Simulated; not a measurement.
# S8Sr4Ge2, a composed functional: a self-consistent calculation at fixed positions

Program: an electronic-structure code (development build), plane waves with its own PAW datasets. The cell is a known structure type with other elements put in, at an estimated volume. It was generated, and needn't be a real material.

## Input

Lengths are in Å, energies in eV and positions fractional. Keys for the starting density, mixing and convergence are left out.

```yaml
crystal:
  lattice:
    - [-10.03576, 0.0, 0.0]
    - [0.0, -5.144254, 3.616055]
    - [0.0, 5.144254, 3.616055]
  atoms:
    - { symbol: S, position: [0.4381, 0.1397, 0.5761] }
    - { symbol: S, position: [0.5619, 0.5761, 0.1397] }
    - { symbol: S, position: [0.0619, 0.1397, 0.5761] }
    - { symbol: S, position: [0.9381, 0.5761, 0.1397] }
    - { symbol: Sr, position: [0.75, 0.3625, 0.7417] }
    - { symbol: Sr, position: [0.25, 0.7417, 0.3625] }
    - { symbol: S, position: [0.75, 0.8363, 0.6957] }
    - { symbol: S, position: [0.25, 0.6957, 0.8363] }
    - { symbol: Ge, position: [0.75, 0.7632, 0.3122] }
    - { symbol: Ge, position: [0.25, 0.3122, 0.7632] }
    - { symbol: S, position: [0.75, 0.1121, 0.2645] }
    - { symbol: S, position: [0.25, 0.2645, 0.1121] }
    - { symbol: Sr, position: [0.0, 0.0, 0.0] }
    - { symbol: Sr, position: [0.5, 0.0, 0.0] }
kpoints:
  mp_grid: { grid: [2, 3, 3], shift: [0.0, 0.5, 0.5] }
magnetization:
  spin_polarized: false
scf:
  occupations: { method: gaussian, width: 0.0205 }
  lower_state_search: "off"
hamiltonian:
  pseudopotentials: { kind: paw }
  xc: { exchange: { rpbe: 0.55, b88: 0.45 }, correlation: pbe }
basis:
  ecutwfc: 420
```

## Result

- Free energy: -30084.8822 eV per cell, -2148.9202 eV per atom (its zero depends on the PAW datasets)
- Energy extrapolated to zero smearing: -30084.8822 eV per cell
- Valence electrons: 116
- k-points at the start of the run: 8
- Spin: not polarised

Electrons near each atom are the smooth valence density's integral over a sphere (radii in Å: S 1.32, Sr 1.40, Ge 1.40). The spheres may overlap, only waves up to 11 Å⁻¹ are summed, and the values aren't ionic charges.

| Atom | Electrons |
|---|---|
| S 1 | 5.31 |
| S 2 | 5.31 |
| S 3 | 5.31 |
| S 4 | 5.31 |
| Sr 5 | 8.00 |
| Sr 6 | 8.00 |
| S 7 | 5.34 |
| S 8 | 5.34 |
| Ge 9 | 13.11 |
| Ge 10 | 13.11 |
| S 11 | 5.38 |
| S 12 | 5.38 |
| Sr 13 | 8.00 |
| Sr 14 | 8.00 |

Long-wave Fourier components of the smooth valence density, as the integral over the cell of the density times exp(-iG·r), in electrons:

| h k l | d, Å | Re | Im |
|---|---|---|---|
| 0 0 1 | 5.917 | 8.15 | 0.40 |
| 0 1 0 | 5.917 | 8.15 | 0.40 |
| 0 1 -1 | 5.144 | -24.6 | 0.00 |
| 1 0 1 | 5.097 | 15.8 | -3.74 |
| 1 0 -1 | 5.097 | -15.8 | -3.74 |
| 1 1 0 | 5.097 | -15.8 | 3.74 |
| 1 -1 0 | 5.097 | 15.8 | 3.74 |
| 2 0 0 | 5.018 | -28.8 | 0.00 |
| 1 1 -1 | 4.578 | -0.21 | 0.00 |
| 1 -1 1 | 4.578 | 0.21 | 0.00 |
| 2 0 1 | 3.827 | 14.6 | -4.37 |
| 2 0 -1 | 3.827 | 14.6 | 4.37 |
| 2 1 0 | 3.827 | 14.6 | -4.37 |
| 2 -1 0 | 3.827 | 14.6 | 4.37 |

This state isn't known to be the ground state.
